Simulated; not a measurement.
# KCdN3P6, PBE: a self-consistent calculation at fixed positions

Program: an electronic-structure code (development build), plane waves with its own PAW datasets. The cell is a known structure type with other elements put in, at an estimated volume. It was generated, and needn't be a real material.

## Input

Lengths are in Å, energies in eV and positions fractional. Keys for the starting density, mixing and convergence are left out.

```yaml
crystal:
  lattice:
    - [6.06283, 0.0, 0.0]
    - [0.0, 6.06283, 0.0]
    - [0.0, 0.0, 6.06283]
  atoms:
    - { symbol: K, position: [0.0, 0.0, 0.0] }
    - { symbol: Cd, position: [0.5, 0.5, 0.5] }
    - { symbol: "N", position: [0.0, 0.5, 0.5] }
    - { symbol: "N", position: [0.5, 0.0, 0.5] }
    - { symbol: "N", position: [0.5, 0.5, 0.0] }
    - { symbol: P, position: [0.0, 0.24, 0.5] }
    - { symbol: P, position: [0.0, 0.76, 0.5] }
    - { symbol: P, position: [0.5, 0.0, 0.24] }
    - { symbol: P, position: [0.5, 0.0, 0.76] }
    - { symbol: P, position: [0.24, 0.5, 0.0] }
    - { symbol: P, position: [0.76, 0.5, 0.0] }
kpoints:
  mp_grid: { grid: [3, 3, 3], shift: [0.0, 0.0, 0.0] }
magnetization:
  spin_polarized: false
scf:
  occupations: { method: fermi_dirac }
  lower_state_search: "off"
hamiltonian:
  pseudopotentials: { kind: paw }
  xc: pbe
basis:
  ecutwfc: 420
```

## Result

- Free energy: -15472.6484 eV per cell, -1406.6044 eV per atom (its zero depends on the PAW datasets)
- Energy extrapolated to zero smearing: -15472.5684 eV per cell
- Valence electrons: 74
- k-points at the start of the run: 4
- Spin: not polarised

Electrons near each atom are the smooth valence density's integral over a sphere (radii in Å: K 1.40, Cd 1.40, N 1.02, P 1.39). The spheres may overlap, only waves up to 11 Å⁻¹ are summed, and the values aren't ionic charges.

| Atom | Electrons |
|---|---|
| K 1 | 7.88 |
| Cd 2 | 18.51 |
| N 3 | 5.24 |
| N 4 | 5.24 |
| N 5 | 5.24 |
| P 6 | 5.09 |
| P 7 | 5.09 |
| P 8 | 5.09 |
| P 9 | 5.09 |
| P 10 | 5.09 |
| P 11 | 5.09 |

Long-wave Fourier components of the smooth valence density, as its integral over the cell times exp(-iG·r), in electrons:

| h k l | d, Å | Re | Im |
|---|---|---|---|
| 0 0 1 | 6.063 | -14.4 | 0.00 |
| 0 1 0 | 6.063 | -14.4 | 0.00 |
| 1 0 0 | 6.063 | -14.4 | 0.00 |
| 0 1 1 | 4.287 | 12.6 | 0.00 |
| 0 1 -1 | 4.287 | 12.6 | 0.00 |
| 1 0 1 | 4.287 | 12.6 | 0.00 |
| 1 0 -1 | 4.287 | 12.6 | 0.00 |
| 1 1 0 | 4.287 | 12.6 | 0.00 |
| 1 -1 0 | 4.287 | 12.6 | 0.00 |
| 1 1 1 | 3.500 | 1.28 | 0.00 |
| 1 1 -1 | 3.500 | 1.28 | 0.00 |
| 1 -1 1 | 3.500 | 1.28 | 0.00 |
| 1 -1 -1 | 3.500 | 1.28 | 0.00 |
| 0 0 2 | 3.031 | 32.0 | 0.00 |

This state isn't known to be the ground state.
